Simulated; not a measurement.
# NdO6C3H3, PBE: a self-consistent calculation at fixed positions

Program: an electronic-structure code (development build), plane waves with its own PAW datasets. The cell is strained, with displaced atoms. It was generated, and needn't be a real material.

## Input

Lengths are in Å, energies in eV and positions fractional. Keys for the starting density, mixing and convergence are left out.

```yaml
crystal:
  lattice:
    - [5.332199, 3.11648, 1.359702]
    - [-5.303551, 3.09494, 1.296323]
    - [-0.004331, -6.212597, 1.330668]
  atoms:
    - { symbol: Nd, position: [0.815035, 0.799448, 0.811976] }
    - { symbol: O, position: [0.215507, 0.227851, 0.474495] }
    - { symbol: O, position: [0.45048, 0.220154, 0.199664] }
    - { symbol: O, position: [0.232984, 0.480389, 0.226939] }
    - { symbol: O, position: [0.919493, 0.523911, 0.926423] }
    - { symbol: O, position: [0.922526, 0.920002, 0.507655] }
    - { symbol: O, position: [0.517465, 0.920387, 0.914773] }
    - { symbol: C, position: [0.176284, 0.64521, 0.188381] }
    - { symbol: C, position: [0.182126, 0.182549, 0.665111] }
    - { symbol: C, position: [0.635815, 0.194403, 0.184893] }
    - { symbol: H, position: [0.421215, 0.933176, 0.402597] }
    - { symbol: H, position: [0.436886, 0.433417, 0.954447] }
    - { symbol: H, position: [0.922918, 0.400868, 0.402665] }
kpoints:
  mp_grid: { grid: [5, 5, 5], shift: [0.0, 0.0, 0.0] }
magnetization:
  spin_polarized: false
scf:
  occupations: { method: fermi_dirac }
  lower_state_search: "off"
hamiltonian:
  pseudopotentials: { kind: paw }
  xc: pbe
basis:
  ecutwfc: 420
```

## Result

- Free energy: -11535.9604 eV per cell, -887.3816 eV per atom (its zero depends on the PAW datasets)
- Energy extrapolated to zero smearing: -11535.6480 eV per cell
- Valence electrons: 65
- k-points at the start of the run: 63
- Spin: not polarised

Electrons near each atom are the smooth valence density's integral over a sphere (radii in Å: Nd 1.40, O 0.95, C 1.06, H 0.66). The spheres may overlap, only waves up to 11 Å⁻¹ are summed, and the values aren't ionic charges.

| Atom | Electrons |
|---|---|
| Nd 1 | 11.41 |
| O 2 | 5.77 |
| O 3 | 5.96 |
| O 4 | 5.90 |
| O 5 | 6.05 |
| O 6 | 6.20 |
| O 7 | 5.89 |
| C 8 | 5.63 |
| C 9 | 5.76 |
| C 10 | 5.40 |
| H 11 | 0.92 |
| H 12 | 0.89 |
| H 13 | 0.92 |

Long-wave Fourier components of the smooth valence density, as the integral over the cell of the density times exp(-iG·r), in electrons:

| h k l | d, Å | Re | Im |
|---|---|---|---|
| 1 0 -1 | 5.373 | 8.23 | -0.03 |
| 0 1 -1 | 5.355 | 8.42 | -0.36 |
| 1 -1 0 | 5.318 | 9.58 | -1.27 |
| 1 0 0 | 3.675 | 3.64 | -1.66 |
| 0 0 1 | 3.666 | 4.26 | -1.08 |
| 0 1 0 | 3.645 | 2.68 | -0.36 |
| 1 1 -2 | 3.106 | -6.78 | -0.68 |
| 2 -1 -1 | 3.084 | -7.51 | -0.28 |
| 1 -2 1 | 3.074 | -5.53 | -2.51 |
| 1 -1 1 | 3.032 | -12.9 | 6.46 |
| 1 1 -1 | 3.028 | -14.9 | 9.48 |
| 1 -1 -1 | 3.005 | -13.8 | -9.69 |
| 2 0 -2 | 2.687 | 15.8 | -0.12 |
| 0 2 -2 | 2.677 | 15.7 | -0.04 |

This state isn't known to be the ground state. Spin polarisation was switched off, and a magnetic state may lie much lower.
